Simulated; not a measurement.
# Zr3Ga, PBE: a self-consistent calculation at fixed positions

Program: an electronic-structure code (development build), plane waves with its own PAW datasets. The cell is a known structure type with other elements put in, at an estimated volume. It was generated, and needn't be a real material.

## Input

Lengths are in Å, energies in eV and positions fractional. Keys for the starting density, mixing and convergence are left out.

```yaml
crystal:
  lattice:
    - [4.349063, 0.0, 0.0]
    - [0.0, 4.349063, 0.0]
    - [0.0, 0.0, 4.349063]
  atoms:
    - { symbol: Zr, position: [0.0, 0.5, 0.5] }
    - { symbol: Zr, position: [0.5, 0.0, 0.5] }
    - { symbol: Zr, position: [0.5, 0.5, 0.0] }
    - { symbol: Ga, position: [0.0, 0.0, 0.0] }
kpoints:
  mp_grid: { grid: [4, 4, 4], shift: [0.0, 0.0, 0.0] }
magnetization:
  spin_polarized: false
scf:
  occupations: { method: fermi_dirac }
  lower_state_search: "off"
hamiltonian:
  pseudopotentials: { kind: paw }
  xc: pbe
basis:
  ecutwfc: 420
```

## Result

- Free energy: -16335.9146 eV per cell, -4083.9787 eV per atom (its zero depends on the PAW datasets)
- Energy extrapolated to zero smearing: -16335.8552 eV per cell
- Valence electrons: 49
- k-points at the start of the run: 10
- Spin: not polarised

Electrons near each atom are the smooth valence density's integral over a sphere (radii in Å: Zr 1.40, Ga 1.40). The spheres may overlap, only waves up to 11 Å⁻¹ are summed, and the values aren't ionic charges.

| Atom | Electrons |
|---|---|
| Zr 1 | 10.15 |
| Zr 2 | 10.15 |
| Zr 3 | 10.15 |
| Ga 4 | 12.12 |

Long-wave Fourier components of the smooth valence density, as its integral over the cell times exp(-iG·r), in electrons:

| h k l | d, Å | Re | Im |
|---|---|---|---|
| 0 0 1 | 4.349 | 2.37 | 0.00 |
| 0 1 0 | 4.349 | 2.37 | 0.00 |
| 1 0 0 | 4.349 | 2.37 | 0.00 |
| 0 1 1 | 3.075 | 3.21 | 0.00 |
| 0 1 -1 | 3.075 | 3.21 | 0.00 |
| 1 0 1 | 3.075 | 3.21 | 0.00 |
| 1 0 -1 | 3.075 | 3.21 | 0.00 |
| 1 1 0 | 3.075 | 3.21 | 0.00 |
| 1 -1 0 | 3.075 | 3.21 | 0.00 |
| 1 1 1 | 2.511 | 22.1 | 0.00 |
| 1 1 -1 | 2.511 | 22.1 | 0.00 |
| 1 -1 1 | 2.511 | 22.1 | 0.00 |
| 1 -1 -1 | 2.511 | 22.1 | 0.00 |
| 0 0 2 | 2.175 | 18.4 | 0.00 |

This state isn't known to be the ground state.
